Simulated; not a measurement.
# K2La2Ti2O8, PBE: a self-consistent calculation at fixed positions

Program: an electronic-structure code (development build), plane waves with its own PAW datasets. The cell is strained, with displaced atoms. It was generated, and needn't be a real material.

## Input

Lengths are in Å, energies in eV and positions fractional. Keys for the starting density, mixing and convergence are left out.

```yaml
crystal:
  lattice:
    - [3.7303, 0.030575, -0.007749]
    - [0.030575, 3.892592, 0.015183]
    - [-0.027169, 0.053237, 13.629438]
  atoms:
    - { symbol: K, position: [0.219976, 0.263889, 0.601878] }
    - { symbol: K, position: [0.746806, 0.760722, 0.422601] }
    - { symbol: La, position: [0.256792, 0.249008, 0.897748] }
    - { symbol: La, position: [0.744038, 0.752081, 0.102746] }
    - { symbol: Ti, position: [0.763423, 0.729006, 0.74673] }
    - { symbol: Ti, position: [0.210189, 0.263675, 0.256947] }
    - { symbol: O, position: [0.749716, 0.193197, 0.768397] }
    - { symbol: O, position: [0.246298, 0.738312, 0.762801] }
    - { symbol: O, position: [0.269878, 0.775133, 0.236328] }
    - { symbol: O, position: [0.729439, 0.270025, 0.235903] }
    - { symbol: O, position: [0.248958, 0.270992, 0.38864] }
    - { symbol: O, position: [0.771226, 0.765016, 0.614536] }
    - { symbol: O, position: [0.268251, 0.260663, 0.069841] }
    - { symbol: O, position: [0.747848, 0.752109, 0.928813] }
kpoints:
  mp_grid: { grid: [5, 5, 2], shift: [0.0, 0.5, 0.0] }
magnetization:
  spin_polarized: false
scf:
  occupations: { method: fermi_dirac }
  lower_state_search: "off"
hamiltonian:
  pseudopotentials: { kind: paw }
  xc: pbe
basis:
  ecutwfc: 420
```

## Result

- Free energy: -25135.1630 eV per cell, -1795.3688 eV per atom (its zero depends on the PAW datasets)
- Energy extrapolated to zero smearing: -25135.1630 eV per cell
- Valence electrons: 112
- k-points at the start of the run: 26
- Spin: not polarised

Electrons near each atom are the smooth valence density's integral over a sphere (radii in Å: K 1.40, La 1.40, Ti 1.40, O 0.95). The spheres may overlap, only waves up to 11 Å⁻¹ are summed, and the values aren't ionic charges.

| Atom | Electrons |
|---|---|
| K 1 | 7.92 |
| K 2 | 7.89 |
| La 3 | 8.22 |
| La 4 | 8.21 |
| Ti 5 | 12.48 |
| Ti 6 | 12.32 |
| O 7 | 5.76 |
| O 8 | 5.80 |
| O 9 | 5.72 |
| O 10 | 5.78 |
| O 11 | 5.65 |
| O 12 | 5.67 |
| O 13 | 5.63 |
| O 14 | 5.63 |

Long-wave Fourier components of the smooth valence density, as its integral over the cell times exp(-iG·r), in electrons:

| h k l | d, Å | Re | Im |
|---|---|---|---|
| 0 0 1 | 13.629 | 5.04 | 1.21 |
| 0 0 2 | 6.814 | -23.2 | -0.28 |
| 0 0 3 | 4.543 | 1.09 | -0.44 |
| 0 1 0 | 3.892 | -0.73 | 0.31 |
| 0 1 1 | 3.750 | -14.6 | 0.82 |
| 0 1 -1 | 3.735 | 15.2 | -1.70 |
| 1 0 0 | 3.730 | 2.22 | 0.33 |
| 1 0 -1 | 3.601 | 11.9 | -1.47 |
| 1 0 1 | 3.594 | -16.7 | 1.27 |
| 0 0 4 | 3.407 | 7.26 | 1.47 |
| 0 1 2 | 3.391 | 2.82 | 1.20 |
| 0 1 -2 | 3.368 | -2.57 | 0.69 |
| 1 0 -2 | 3.278 | -3.63 | 2.07 |
| 1 0 2 | 3.266 | 0.32 | 0.15 |

This state isn't known to be the ground state.
